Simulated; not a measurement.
# Pd4Si2Ca3Gd, r2SCAN: a self-consistent calculation at fixed positions

Program: an electronic-structure code (development build), plane waves with its own PAW datasets. The cell is a crystal's, with a point defect. It was generated, and needn't be a real material.

## Input

Lengths are in Å, energies in eV and positions fractional. Keys for the starting density, mixing and convergence are left out.

```yaml
crystal:
  lattice:
    - [-5.048706, -0.085373, 2.728478]
    - [-0.044271, 0.054492, 5.377253]
    - [0.150185, 7.762563, 2.763683]
  atoms:
    - { symbol: Pd, position: [0.807163, 0.611921, 0.240341] }
    - { symbol: Pd, position: [0.213409, 0.641294, 0.75637] }
    - { symbol: Pd, position: [0.72719, 0.604063, 0.72798] }
    - { symbol: Pd, position: [0.315687, 0.06438, 0.255085] }
    - { symbol: Si, position: [0.97918, 0.37111, 0.99551] }
    - { symbol: Si, position: [0.569242, 0.599469, 0.474204] }
    - { symbol: Ca, position: [0.845276, 0.942635, 0.398433] }
    - { symbol: Ca, position: [0.184109, 0.177182, 0.605734] }
    - { symbol: Ca, position: [0.671316, 0.065716, 0.901207] }
    - { symbol: Gd, position: [0.27721, 0.677308, 0.060627] }
kpoints:
  mp_grid: { grid: [4, 4, 3], shift: [0.5, 0.0, 0.5] }
magnetization:
  spin_polarized: false
scf:
  occupations: { method: fermi_dirac }
  lower_state_search: standard
hamiltonian:
  pseudopotentials: { kind: paw }
  xc: r2scan
basis:
  ecutwfc: 500
```

## Result

- Free energy: -44031.2755 eV per cell, -4403.1275 eV per atom (its zero depends on the PAW datasets)
- Energy extrapolated to zero smearing: -44031.1771 eV per cell
- Valence electrons: 128
- k-points at the start of the run: 24
- Spin: not polarised

Electrons near each atom are the smooth valence density's integral over a sphere (radii in Å: Pd 1.40, Si 1.40, Ca 1.40, Gd 1.40). The spheres may overlap, only waves up to 11 Å⁻¹ are summed, and the values aren't ionic charges.

| Atom | Electrons |
|---|---|
| Pd 1 | 17.60 |
| Pd 2 | 17.43 |
| Pd 3 | 17.54 |
| Pd 4 | 17.46 |
| Si 5 | 3.41 |
| Si 6 | 3.70 |
| Ca 7 | 8.54 |
| Ca 8 | 8.52 |
| Ca 9 | 8.52 |
| Gd 10 | 15.91 |

Long-wave Fourier components of the smooth valence density, as its integral over the cell times exp(-iG·r), in electrons:

| h k l | d, Å | Re | Im |
|---|---|---|---|
| 0 0 1 | 7.728 | 7.07 | -1.28 |
| 1 0 0 | 5.022 | 2.17 | -6.00 |
| 1 1 0 | 4.565 | -12.6 | -9.79 |
| 1 1 1 | 4.557 | 0.95 | 26.9 |
| 0 1 1 | 4.552 | -12.3 | -9.93 |
| 0 1 0 | 4.455 | -11.3 | 29.2 |
| 1 0 -1 | 4.300 | -4.56 | -9.29 |
| 1 0 1 | 4.127 | -5.99 | -7.88 |
| 0 0 2 | 3.864 | -35.7 | -5.13 |
| 0 1 2 | 3.544 | 18.9 | 0.51 |
| 1 1 -1 | 3.507 | 21.5 | -5.45 |
| 1 1 2 | 3.496 | 8.46 | 18.7 |
| 0 1 -1 | 3.410 | -2.44 | 25.0 |
| 1 0 -2 | 3.131 | 14.8 | -4.44 |

This state isn't known to be the ground state.
